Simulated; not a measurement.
# YRu2Si2, a composed functional: a self-consistent calculation at fixed positions

Program: an electronic-structure code (development build), plane waves with its own PAW datasets. The cell is a known structure type with other elements put in, then strained and with its atoms displaced. It was generated, and needn't be a real material.

## Input

Lengths are in Å, energies in eV and positions fractional. Keys for the starting density, mixing and convergence are left out.

```yaml
crystal:
  lattice:
    - [-0.006908, 4.054083, -0.029201]
    - [4.165077, -0.006908, 0.001643]
    - [2.077159, 2.057802, -4.954957]
  atoms:
    - { symbol: "Y", position: [0.954872, 0.915451, 0.052235] }
    - { symbol: Ru, position: [0.70509, 0.227267, 0.501107] }
    - { symbol: Ru, position: [0.257217, 0.720372, 0.537742] }
    - { symbol: Si, position: [0.380936, 0.373813, 0.279532] }
    - { symbol: Si, position: [0.614252, 0.551418, 0.766227] }
kpoints:
  mp_grid: { grid: [5, 5, 4], shift: [0.0, 0.0, 0.0] }
magnetization:
  spin_polarized: false
scf:
  occupations: { method: tetrahedron }
  lower_state_search: "off"
hamiltonian:
  pseudopotentials: { kind: paw }
  xc: { exchange: r2scan, correlation: pbe }
basis:
  ecutwfc: 500
```

## Result

- Free energy: -16920.9746 eV per cell, -3384.1949 eV per atom (its zero depends on the PAW datasets)
- Valence electrons: 51
- k-points at the start of the run: 51
- Spin: not polarised

Electrons near each atom are the smooth valence density's integral over a sphere (radii in Å: Y 1.40, Ru 1.40, Si 1.40). The spheres may overlap, only waves up to 11 Å⁻¹ are summed, and the values aren't ionic charges.

| Atom | Electrons |
|---|---|
| Y 1 | 8.84 |
| Ru 2 | 15.63 |
| Ru 3 | 15.54 |
| Si 4 | 4.28 |
| Si 5 | 4.00 |

Long-wave Fourier components of the smooth valence density, as its integral over the cell times exp(-iG·r), in electrons:

| h k l | d, Å | Re | Im |
|---|---|---|---|
| 0 0 1 | 4.941 | -18.7 | 0.62 |
| 0 1 0 | 3.839 | 2.08 | 2.56 |
| 0 1 1 | 3.837 | 2.51 | 1.12 |
| 1 0 1 | 3.769 | 10.7 | -0.01 |
| 1 0 0 | 3.732 | -0.14 | 1.36 |
| 1 -1 0 | 2.910 | -11.7 | -0.85 |
| 1 1 1 | 2.900 | -11.7 | -0.38 |
| 0 1 -1 | 2.584 | 5.72 | 4.18 |
| 0 1 2 | 2.583 | 8.88 | -0.88 |
| 1 0 2 | 2.574 | -1.35 | -1.06 |
| 1 0 -1 | 2.539 | 5.04 | 2.71 |
| 1 -1 1 | 2.519 | 18.7 | -4.82 |
| 1 1 2 | 2.512 | 18.5 | 1.28 |
| 1 -1 -1 | 2.496 | 19.7 | 1.57 |

This state isn't known to be the ground state.
